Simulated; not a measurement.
# I2O2Cl2, PBE: a self-consistent calculation at fixed positions

Program: an electronic-structure code (development build), plane waves with its own PAW datasets. The cell is strained, with displaced atoms. It was generated, and needn't be a real material.

## Input

Lengths are in Å, energies in eV and positions fractional. Keys for the starting density, mixing and convergence are left out.

```yaml
crystal:
  lattice:
    - [4.0342, 0.061232, -0.060482]
    - [0.053068, 3.517506, -0.074684]
    - [-0.12022, -0.171288, 7.966265]
  atoms:
    - { symbol: I, position: [0.003987, 0.487703, 0.110804] }
    - { symbol: I, position: [0.511676, 0.0253, 0.883356] }
    - { symbol: O, position: [0.951366, 0.021569, 0.9553] }
    - { symbol: O, position: [0.482151, 0.499025, 0.020343] }
    - { symbol: Cl, position: [0.016791, 0.953881, 0.348248] }
    - { symbol: Cl, position: [0.511286, 0.534813, 0.655204] }
kpoints:
  mp_grid: { grid: [5, 5, 3], shift: [0.5, 0.5, 0.0] }
magnetization:
  spin_polarized: false
scf:
  occupations: { method: methfessel_paxton, width: 0.1106 }
hamiltonian:
  pseudopotentials: { kind: paw }
  xc: pbe
basis:
  ecutwfc: 420
```

## Result

- Free energy: -18307.9492 eV per cell, -3051.3249 eV per atom (its zero depends on the PAW datasets)
- Energy extrapolated to zero smearing: -18307.9499 eV per cell
- Valence electrons: 60
- k-points at the start of the run: 38
- Spin: not polarised

Electrons near each atom are the smooth valence density's integral over a sphere (radii in Å: I 1.40, O 0.95, Cl 1.28). The spheres may overlap, only waves up to 11 Å⁻¹ are summed, and the values aren't ionic charges.

| Atom | Electrons |
|---|---|
| I 1 | 15.41 |
| I 2 | 15.73 |
| O 3 | 5.89 |
| O 4 | 5.84 |
| Cl 5 | 6.23 |
| Cl 6 | 6.28 |

Long-wave Fourier components of the smooth valence density, as its integral over the cell times exp(-iG·r), in electrons:

| h k l | d, Å | Re | Im |
|---|---|---|---|
| 0 0 1 | 7.958 | 27.2 | 1.33 |
| 1 0 0 | 4.032 | -0.16 | 1.35 |
| 0 0 2 | 3.979 | 9.20 | 1.55 |
| 1 0 -1 | 3.639 | 1.79 | 21.7 |
| 1 0 1 | 3.555 | -1.88 | -18.7 |
| 0 1 0 | 3.514 | -0.26 | -1.18 |
| 0 1 -1 | 3.266 | -1.51 | -13.1 |
| 0 1 1 | 3.166 | 0.38 | 5.81 |
| 1 0 -2 | 2.874 | 1.38 | 10.3 |
| 1 0 2 | 2.792 | -0.95 | -8.89 |
| 0 1 -2 | 2.691 | -1.86 | -27.5 |
| 1 1 0 | 2.688 | -4.20 | 2.45 |
| 0 0 3 | 2.653 | 2.45 | 0.73 |
| 1 -1 0 | 2.611 | -4.73 | 1.54 |

This state isn't known to be the ground state.
